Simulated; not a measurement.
# Ag4Lu, r2SCAN: a self-consistent calculation at fixed positions

Program: an electronic-structure code (development build), plane waves with its own PAW datasets. The cell is strained, with displaced atoms. It was generated, and needn't be a real material.

## Input

Lengths are in Å, energies in eV and positions fractional. Keys for the starting density, mixing and convergence are left out.

```yaml
crystal:
  lattice:
    - [-0.012619, -0.021484, 4.275545]
    - [3.461977, -3.380979, 2.144882]
    - [3.478998, 3.38538, -2.165124]
  atoms:
    - { symbol: Ag, position: [0.376859, 0.804623, 0.602259] }
    - { symbol: Ag, position: [0.235231, 0.3851, 0.795733] }
    - { symbol: Ag, position: [0.592554, 0.199891, 0.401515] }
    - { symbol: Ag, position: [0.819297, 0.607514, 0.210149] }
    - { symbol: Lu, position: [0.994331, 0.0105, 0.003437] }
kpoints:
  mp_grid: { grid: [5, 4, 4], shift: [0.0, 0.5, 0.5] }
magnetization:
  spin_polarized: false
scf:
  occupations: { method: fermi_dirac }
  lower_state_search: "off"
hamiltonian:
  pseudopotentials: { kind: paw }
  xc: r2scan
basis:
  ecutwfc: 500
```

## Result

- Free energy: -45160.2885 eV per cell, -9032.0577 eV per atom (its zero depends on the PAW datasets)
- Energy extrapolated to zero smearing: -45160.2589 eV per cell
- Valence electrons: 101
- k-points at the start of the run: 40
- Spin: not polarised

Electrons near each atom are the smooth valence density's integral over a sphere (radii in Å: Ag 1.40, Lu 1.40). The spheres may overlap, only waves up to 11 Å⁻¹ are summed, and the values aren't ionic charges.

| Atom | Electrons |
|---|---|
| Ag 1 | 18.08 |
| Ag 2 | 18.08 |
| Ag 3 | 18.09 |
| Ag 4 | 18.07 |
| Lu 5 | 22.80 |

Long-wave Fourier components of the smooth valence density, as its integral over the cell times exp(-iG·r), in electrons:

| h k l | d, Å | Re | Im |
|---|---|---|---|
| 0 0 1 | 4.840 | 3.64 | -0.31 |
| 0 1 0 | 4.834 | 6.80 | -2.11 |
| 1 0 -1 | 3.650 | 1.89 | 5.65 |
| 1 1 0 | 3.631 | 5.40 | 3.68 |
| 1 1 -1 | 3.628 | 4.68 | -3.61 |
| 1 0 0 | 3.595 | 4.03 | -2.71 |
| 0 1 1 | 3.470 | 7.20 | -0.97 |
| 0 1 -1 | 3.372 | 3.78 | -1.78 |
| 1 0 -2 | 2.515 | 7.56 | 4.25 |
| 1 -1 -1 | 2.502 | 57.5 | 0.76 |
| 1 2 0 | 2.501 | 58.1 | -2.68 |
| 1 1 1 | 2.491 | 4.86 | 2.39 |
| 1 1 -2 | 2.488 | 57.9 | 0.08 |
| 1 2 -1 | 2.481 | 5.65 | -3.31 |

This state isn't known to be the ground state.
